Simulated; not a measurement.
# Cs2FeBe6Na, a composed functional: a self-consistent calculation at fixed positions

Program: an electronic-structure code (development build), plane waves with its own PAW datasets. The cell is a known structure type with other elements put in, at an estimated volume. It was generated, and needn't be a real material.

## Input

Lengths are in Å, energies in eV and positions fractional. Keys for the starting density, mixing and convergence are left out.

```yaml
crystal:
  lattice:
    - [0.0, 4.441484, 4.441484]
    - [4.441484, 0.0, 4.441484]
    - [4.441484, 4.441484, 0.0]
  atoms:
    - { symbol: Cs, position: [0.75, 0.75, 0.75] }
    - { symbol: Cs, position: [0.25, 0.25, 0.25] }
    - { symbol: Fe, position: [0.0, 0.0, 0.0] }
    - { symbol: Be, position: [0.7696, 0.7696, 0.2304] }
    - { symbol: Be, position: [0.2304, 0.2304, 0.7696] }
    - { symbol: Be, position: [0.2304, 0.7696, 0.7696] }
    - { symbol: Be, position: [0.7696, 0.2304, 0.2304] }
    - { symbol: Be, position: [0.7696, 0.2304, 0.7696] }
    - { symbol: Be, position: [0.2304, 0.7696, 0.2304] }
    - { symbol: Na, position: [0.5, 0.5, 0.5] }
kpoints:
  mp_grid: { grid: [4, 4, 4], shift: [0.0, 0.0, 0.0] }
magnetization:
  spin_polarized: false
scf:
  occupations: { method: fermi_dirac, width: 0.0138 }
  lower_state_search: "off"
hamiltonian:
  pseudopotentials: { kind: paw }
  xc: { exchange: { rpw86: 0.89, b88: 0.11 }, correlation: pbe }
basis:
  ecutwfc: 420
```

## Result

- Free energy: -17996.0071 eV per cell, -1799.6007 eV per atom (its zero depends on the PAW datasets)
- Energy extrapolated to zero smearing: -17996.0041 eV per cell
- Valence electrons: 55
- k-points at the start of the run: 8
- Spin: not polarised

Electrons near each atom are the smooth valence density's integral over a sphere (radii in Å: Cs 1.40, Fe 1.40, Be 1.31, Na 1.40). The spheres may overlap, only waves up to 11 Å⁻¹ are summed, and the values aren't ionic charges.

| Atom | Electrons |
|---|---|
| Cs 1 | 6.79 |
| Cs 2 | 6.79 |
| Fe 3 | 16.38 |
| Be 4 | 1.74 |
| Be 5 | 1.74 |
| Be 6 | 1.74 |
| Be 7 | 1.74 |
| Be 8 | 1.74 |
| Be 9 | 1.74 |
| Na 10 | 8.85 |

Long-wave Fourier components of the smooth valence density, as its integral over the cell times exp(-iG·r), in electrons:

| h k l | d, Å | Re | Im |
|---|---|---|---|
| 0 0 1 | 5.129 | 7.41 | 0.00 |
| 0 1 0 | 5.129 | 7.41 | 0.00 |
| 1 0 0 | 5.129 | 7.41 | 0.00 |
| 1 1 1 | 5.129 | 7.41 | 0.00 |
| 0 1 1 | 4.441 | 13.2 | 0.00 |
| 1 0 1 | 4.441 | 13.2 | 0.00 |
| 1 1 0 | 4.441 | 13.2 | 0.00 |
| 0 1 -1 | 3.141 | 24.1 | 0.00 |
| 1 0 -1 | 3.141 | 24.1 | 0.00 |
| 1 1 2 | 3.141 | 24.1 | 0.00 |
| 1 2 1 | 3.141 | 24.1 | 0.00 |
| 1 -1 0 | 3.141 | 24.1 | 0.00 |
| 2 1 1 | 3.141 | 24.1 | 0.00 |
| 0 1 2 | 2.678 | 4.17 | 0.00 |

This state isn't known to be the ground state.
